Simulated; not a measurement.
# Ti2As2, r2SCAN: a self-consistent calculation at fixed positions

Program: an electronic-structure code (development build), plane waves with its own PAW datasets. The cell is a known structure type with other elements put in, at an estimated volume. It was generated, and needn't be a real material.

## Input

Lengths are in Å, energies in eV and positions fractional. Keys for the starting density, mixing and convergence are left out.

```yaml
crystal:
  lattice:
    - [2.60683122, 2.60683122, 0.0]
    - [-2.60683122, 2.60683122, 0.0]
    - [0.0, 0.0, 5.21366243]
  symmetry: { detect: false, time_reversal: true }
  atoms:
    - { symbol: Ti, position: [0.0, 0.0, 0.0], spin: 1.0 }
    - { symbol: Ti, position: [0.5, 0.5, 0.5], spin: 1.0 }
    - { symbol: As, position: [0.0, 0.0, 0.5] }
    - { symbol: As, position: [0.5, 0.5, 0.0] }
kpoints:
  mp_grid: { grid: [5, 5, 4], shift: [0.5, 0.5, 0.5] }
magnetization:
  spin_polarized: true
scf:
  occupations: { method: gaussian, width: 0.0196 }
hamiltonian:
  pseudopotentials: { kind: paw }
  xc: r2scan
basis:
  ecutwfc: 500
```

## Result

- Free energy: -14741.7517 eV per cell, -3685.4379 eV per atom (its zero depends on the PAW datasets)
- Energy extrapolated to zero smearing: -14741.7516 eV per cell
- Valence electrons: 54
- k-points at the start of the run: 50
- Spin: collinear
- Total spin moment of the cell: about 0.3 μB

Electrons near each atom are the smooth valence density's integral over a sphere (radii in Å: Ti 1.40, As 1.40). The spheres may overlap, only waves up to 11 Å⁻¹ are summed, and the values aren't ionic charges. The spin moments are the program's own, from other spheres that don't overlap.

| Atom | Electrons | Spin moment, μB |
|---|---|---|
| Ti 1 | 10.84 | 0.14 |
| Ti 2 | 10.84 | 0.14 |
| As 3 | 14.45 | -0.01 |
| As 4 | 14.45 | -0.01 |

Long-wave Fourier components of the smooth valence density, as the integral over the cell of the density times exp(-iG·r), in electrons:

| h k l | d, Å | Re | Im |
|---|---|---|---|
| 0 1 1 | 3.010 | -5.75 | 0.00 |
| 0 1 -1 | 3.010 | -5.75 | 0.00 |
| 1 0 1 | 3.010 | -5.75 | 0.00 |
| 1 0 -1 | 3.010 | -5.75 | 0.00 |
| 1 1 0 | 2.607 | 31.0 | 0.00 |
| 1 -1 0 | 2.607 | 31.0 | 0.00 |
| 0 0 2 | 2.607 | 31.0 | 0.00 |
| 0 2 0 | 1.843 | 21.7 | 0.00 |
| 2 0 0 | 1.843 | 21.7 | 0.00 |
| 1 1 2 | 1.843 | 21.7 | 0.00 |
| 1 1 -2 | 1.843 | 21.7 | 0.00 |
| 1 -1 2 | 1.843 | 21.7 | 0.00 |
| 1 -1 -2 | 1.843 | 21.7 | 0.00 |
| 0 2 1 | 1.738 | 0.02 | 0.00 |

This state isn't known to be the ground state.
